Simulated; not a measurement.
# Ir4Sc2GeAg2S4Ba, a composed functional: a self-consistent calculation at fixed positions

Program: an electronic-structure code (development build), plane waves with its own PAW datasets. The cell is a stack of two films. It was generated, and needn't be a real material.

## Input

Lengths are in Å, energies in eV and positions fractional. Keys for the starting density, mixing and convergence are left out.

```yaml
crystal:
  lattice:
    - [5.620197, 0.001284, 0.002357]
    - [-2.528503, -5.045344, 0.008729]
    - [0.004459, -0.020767, 10.586885]
  atoms:
    - { symbol: Ir, position: [0.445281, 0.079657, 0.241201] }
    - { symbol: Ir, position: [0.269945, 0.782094, 0.102767] }
    - { symbol: Ir, position: [0.938258, 0.616741, 0.265601] }
    - { symbol: Ir, position: [0.41092, 0.568131, 0.251811] }
    - { symbol: Sc, position: [0.575327, 0.415105, 0.061561] }
    - { symbol: Sc, position: [0.93458, 0.103071, 0.140928] }
    - { symbol: Ge, position: [0.418888, 0.001359, 0.861706] }
    - { symbol: Ag, position: [0.774224, 0.63315, 0.714362] }
    - { symbol: Ag, position: [0.47713, 0.916003, 0.431638] }
    - { symbol: S, position: [0.427996, 0.332514, 0.872922] }
    - { symbol: S, position: [0.668272, 0.387482, 0.476628] }
    - { symbol: S, position: [0.217512, 0.803352, 0.669029] }
    - { symbol: S, position: [0.753302, 0.016593, 0.842479] }
    - { symbol: Ba, position: [0.129686, 0.284866, 0.560886] }
kpoints:
  mp_grid: { grid: [4, 4, 2], shift: [0.5, 0.5, 0.5] }
magnetization:
  spin_polarized: false
scf:
  occupations: { method: fermi_dirac, width: 0.0302 }
  lower_state_search: "off"
hamiltonian:
  pseudopotentials: { kind: paw }
  xc: { exchange: r2scan, correlation: pbesol }
basis:
  ecutwfc: 500
```

## Result

- Free energy: -81276.2202 eV per cell, -5805.4443 eV per atom (its zero depends on the PAW datasets)
- Energy extrapolated to zero smearing: -81276.2101 eV per cell
- Valence electrons: 176
- k-points at the start of the run: 16
- Spin: not polarised

Electrons near each atom are the smooth valence density's integral over a sphere (radii in Å: Ir 1.40, Sc 1.40, Ge 1.40, Ag 1.40, S 1.32, Ba 1.40). The spheres may overlap, only waves up to 11 Å⁻¹ are summed, and the values aren't ionic charges.

| Atom | Electrons |
|---|---|
| Ir 1 | 16.69 |
| Ir 2 | 16.68 |
| Ir 3 | 15.96 |
| Ir 4 | 16.19 |
| Sc 5 | 10.04 |
| Sc 6 | 9.26 |
| Ge 7 | 14.34 |
| Ag 8 | 18.15 |
| Ag 9 | 18.42 |
| S 10 | 6.11 |
| S 11 | 5.37 |
| S 12 | 5.52 |
| S 13 | 5.82 |
| Ba 14 | 7.39 |

Long-wave Fourier components of the smooth valence density, as its integral over the cell times exp(-iG·r), in electrons:

| h k l | d, Å | Re | Im |
|---|---|---|---|
| 0 0 1 | 10.587 | 6.56 | -33.6 |
| 0 0 2 | 5.293 | -35.1 | -7.96 |
| 0 1 0 | 5.045 | 5.24 | 23.3 |
| 1 0 0 | 5.024 | -38.4 | -8.03 |
| 1 -1 0 | 4.792 | -25.3 | -23.8 |
| 0 1 1 | 4.561 | 7.17 | -1.81 |
| 0 1 -1 | 4.547 | -0.22 | -6.93 |
| 1 0 1 | 4.543 | -21.6 | 3.21 |
| 1 0 -1 | 4.534 | 15.8 | -17.8 |
| 1 -1 -1 | 4.368 | -5.48 | -25.6 |
| 1 -1 1 | 4.364 | 10.1 | 11.2 |
| 0 1 2 | 3.659 | 18.5 | 0.54 |
| 1 0 2 | 3.649 | -7.77 | -32.5 |
| 0 1 -2 | 3.645 | 8.91 | -35.2 |

This state isn't known to be the ground state.
